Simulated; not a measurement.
# Os4Ge4Ce3, r2SCAN: a self-consistent calculation at fixed positions

Program: an electronic-structure code (development build), plane waves with its own PAW datasets. The cell is a known structure type with other elements put in, then strained and with its atoms displaced. It was generated, and needn't be a real material.

## Input

Lengths are in Å, energies in eV and positions fractional. Keys for the starting density, mixing and convergence are left out.

```yaml
crystal:
  lattice:
    - [-0.027685, 0.084108, 4.340357]
    - [0.069087, -6.959836, -0.133785]
    - [7.075203, 3.365749, -2.149254]
  atoms:
    - { symbol: Os, position: [0.318957, 0.151073, 0.663076] }
    - { symbol: Os, position: [0.6658, 0.863076, 0.34924] }
    - { symbol: Os, position: [0.324572, 0.521226, 0.655515] }
    - { symbol: Os, position: [0.684255, 0.493238, 0.34454] }
    - { symbol: Ge, position: [0.511808, 0.810938, 0.999533] }
    - { symbol: Ge, position: [0.492778, 0.187009, 0.998843] }
    - { symbol: Ge, position: [0.220961, 0.709031, 0.421593] }
    - { symbol: Ge, position: [0.77423, 0.29615, 0.578358] }
    - { symbol: Ce, position: [0.985237, 0.497144, 0.011508] }
    - { symbol: Ce, position: [0.130031, 0.133495, 0.272417] }
    - { symbol: Ce, position: [0.844321, 0.862553, 0.722411] }
kpoints:
  mp_grid: { grid: [4, 3, 3], shift: [0.5, 0.0, 0.0] }
magnetization:
  spin_polarized: false
scf:
  occupations: { method: gaussian, width: 0.034 }
  lower_state_search: standard
hamiltonian:
  pseudopotentials: { kind: paw }
  xc: r2scan
basis:
  ecutwfc: 500
```

## Result

- Free energy: -82574.5512 eV per cell, -7506.7774 eV per atom (its zero depends on the PAW datasets)
- Energy extrapolated to zero smearing: -82574.5462 eV per cell
- Valence electrons: 156
- k-points at the start of the run: 18
- Spin: not polarised

Electrons near each atom are the smooth valence density's integral over a sphere (radii in Å: Os 1.40, Ge 1.40, Ce 1.40). The spheres may overlap, only waves up to 11 Å⁻¹ are summed, and the values aren't ionic charges.

| Atom | Electrons |
|---|---|
| Os 1 | 14.89 |
| Os 2 | 14.93 |
| Os 3 | 14.92 |
| Os 4 | 14.93 |
| Ge 5 | 13.18 |
| Ge 6 | 13.23 |
| Ge 7 | 13.43 |
| Ge 8 | 13.33 |
| Ce 9 | 9.31 |
| Ce 10 | 9.41 |
| Ce 11 | 9.45 |

Long-wave Fourier components of the smooth valence density, as its integral over the cell times exp(-iG·r), in electrons:

| h k l | d, Å | Re | Im |
|---|---|---|---|
| 0 0 1 | 7.094 | -22.1 | -0.02 |
| 0 1 0 | 6.294 | -4.73 | 0.66 |
| 0 1 -1 | 6.197 | -3.45 | -1.43 |
| 1 0 -1 | 4.162 | -22.5 | 1.69 |
| 1 0 0 | 4.134 | -24.2 | 1.52 |
| 0 1 1 | 3.947 | 24.1 | -1.23 |
| 0 1 -2 | 3.876 | 22.4 | -1.05 |
| 1 -1 0 | 3.746 | -5.63 | 0.82 |
| 1 1 -1 | 3.619 | -6.73 | -0.35 |
| 0 0 2 | 3.547 | 11.1 | -0.35 |
| 0 2 -1 | 3.478 | -5.74 | 1.98 |
| 1 -1 -1 | 3.342 | -4.24 | -2.61 |
| 1 -1 1 | 3.284 | -3.83 | 0.76 |
| 1 1 0 | 3.224 | -6.82 | -1.48 |

This state isn't known to be the ground state.
